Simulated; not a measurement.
# CdCrF14Cl2O4B2, r2SCAN: a self-consistent calculation at fixed positions

Program: an electronic-structure code (development build), plane waves with its own PAW datasets. The cell is a stack of two films. It was generated, and needn't be a real material.

## Input

Lengths are in Å, energies in eV and positions fractional. Keys for the starting density, mixing and convergence are left out.

```yaml
crystal:
  lattice:
    - [5.039946, 0.044307, 0.093901]
    - [-2.278651, 4.732998, -0.002464]
    - [0.266996, 0.124309, 14.324817]
  atoms:
    - { symbol: Cd, position: [0.294825, 0.517641, 0.15981] }
    - { symbol: Cr, position: [0.609228, 0.155859, 0.008946], spin: 3.0 }
    - { symbol: F, position: [0.325256, 0.870559, 0.076675] }
    - { symbol: F, position: [0.174002, 0.678041, 0.287916] }
    - { symbol: F, position: [0.768685, 0.767888, 0.200585] }
    - { symbol: F, position: [0.272669, 0.174068, 0.245708] }
    - { symbol: F, position: [0.430087, 0.363771, 0.034034] }
    - { symbol: F, position: [0.82842, 0.281845, 0.123828] }
    - { symbol: Cl, position: [0.408314, 0.471868, 0.908732] }
    - { symbol: Cl, position: [0.42858, 0.207369, 0.595569] }
    - { symbol: F, position: [0.607863, 0.418226, 0.396532] }
    - { symbol: F, position: [0.623184, 0.648435, 0.710178] }
    - { symbol: O, position: [0.193995, 0.511012, 0.865277] }
    - { symbol: O, position: [0.476514, 0.989926, 0.549765] }
    - { symbol: F, position: [0.870272, 0.893537, 0.401533] }
    - { symbol: F, position: [0.09662, 0.901561, 0.715708] }
    - { symbol: F, position: [0.859656, 0.632755, 0.524775] }
    - { symbol: F, position: [0.832519, 0.886729, 0.833285] }
    - { symbol: F, position: [0.09813, 0.615943, 0.392361] }
    - { symbol: F, position: [0.823042, 0.139697, 0.707927] }
    - { symbol: B, position: [0.86312, 0.640722, 0.429014] }
    - { symbol: B, position: [0.844966, 0.891411, 0.742986] }
    - { symbol: O, position: [0.507228, 0.276137, 0.879292] }
    - { symbol: O, position: [0.243207, 0.306645, 0.565644] }
kpoints:
  mp_grid: { grid: [4, 4, 2], shift: [0.0, 0.0, 0.0] }
magnetization:
  spin_polarized: true
scf:
  occupations: { method: fermi_dirac }
hamiltonian:
  pseudopotentials: { kind: paw }
  xc: r2scan
basis:
  ecutwfc: 500
```

## Result

- Free energy: -27723.5476 eV per cell, -1155.1478 eV per atom (its zero depends on the PAW datasets)
- Energy extrapolated to zero smearing: -27723.4871 eV per cell
- Valence electrons: 176
- k-points at the start of the run: 20
- Spin: collinear
- Total spin moment of the cell: about 4.0 μB

Electrons near each atom are the smooth valence density's integral over a sphere (radii in Å: Cd 1.40, Cr 1.40, F 0.96, Cl 1.28, O 0.95, B 1.15). The spheres may overlap, only waves up to 11 Å⁻¹ are summed, and the values aren't ionic charges. The spin moments are the program's own, from other spheres that don't overlap.

| Atom | Electrons | Spin moment, μB |
|---|---|---|
| Cd 1 | 18.66 | -0.01 |
| Cr 2 | 14.07 | 2.37 |
| F 3 | 6.75 | 0.03 |
| F 4 | 6.60 | 0.38 |
| F 5 | 6.53 | -0.34 |
| F 6 | 6.50 | -0.46 |
| F 7 | 6.89 | 0.06 |
| F 8 | 6.69 | 0.02 |
| Cl 9 | 9.31 | 0.11 |
| Cl 10 | 8.86 | 0.00 |
| F 11 | 6.84 | -0.01 |
| F 12 | 6.88 | 0.00 |
| O 13 | 6.05 | 0.20 |
| O 14 | 5.85 | 0.00 |
| F 15 | 6.87 | 0.00 |
| F 16 | 6.95 | 0.00 |
| F 17 | 6.86 | 0.01 |
| F 18 | 6.96 | 0.01 |
| F 19 | 6.88 | 0.21 |
| F 20 | 6.84 | 0.00 |
| B 21 | 6.66 | 0.00 |
| B 22 | 7.18 | 0.00 |
| O 23 | 6.09 | 0.06 |
| O 24 | 6.03 | 0.00 |

Long-wave Fourier components of the smooth valence density, as its integral over the cell times exp(-iG·r), in electrons:

| h k l | d, Å | Re | Im |
|---|---|---|---|
| 0 0 1 | 14.316 | 12.0 | -10.8 |
| 0 0 2 | 7.158 | -1.51 | -15.1 |
| 0 0 3 | 4.772 | -10.1 | -11.2 |
| 0 1 0 | 4.752 | -15.4 | -2.14 |
| 1 0 0 | 4.557 | -15.4 | -7.08 |
| 0 1 1 | 4.533 | 1.27 | 2.84 |
| 0 1 -1 | 4.488 | -10.6 | -38.1 |
| 1 0 1 | 4.395 | -41.8 | -10.8 |
| 1 -1 0 | 4.340 | 11.3 | -5.25 |
| 1 0 -1 | 4.292 | -3.96 | -7.88 |
| 1 -1 1 | 4.181 | -5.03 | 29.5 |
| 1 -1 -1 | 4.127 | -12.6 | 6.00 |
| 0 1 2 | 3.990 | -12.2 | -24.7 |
| 0 1 -2 | 3.929 | 9.12 | -16.3 |

This state isn't known to be the ground state.
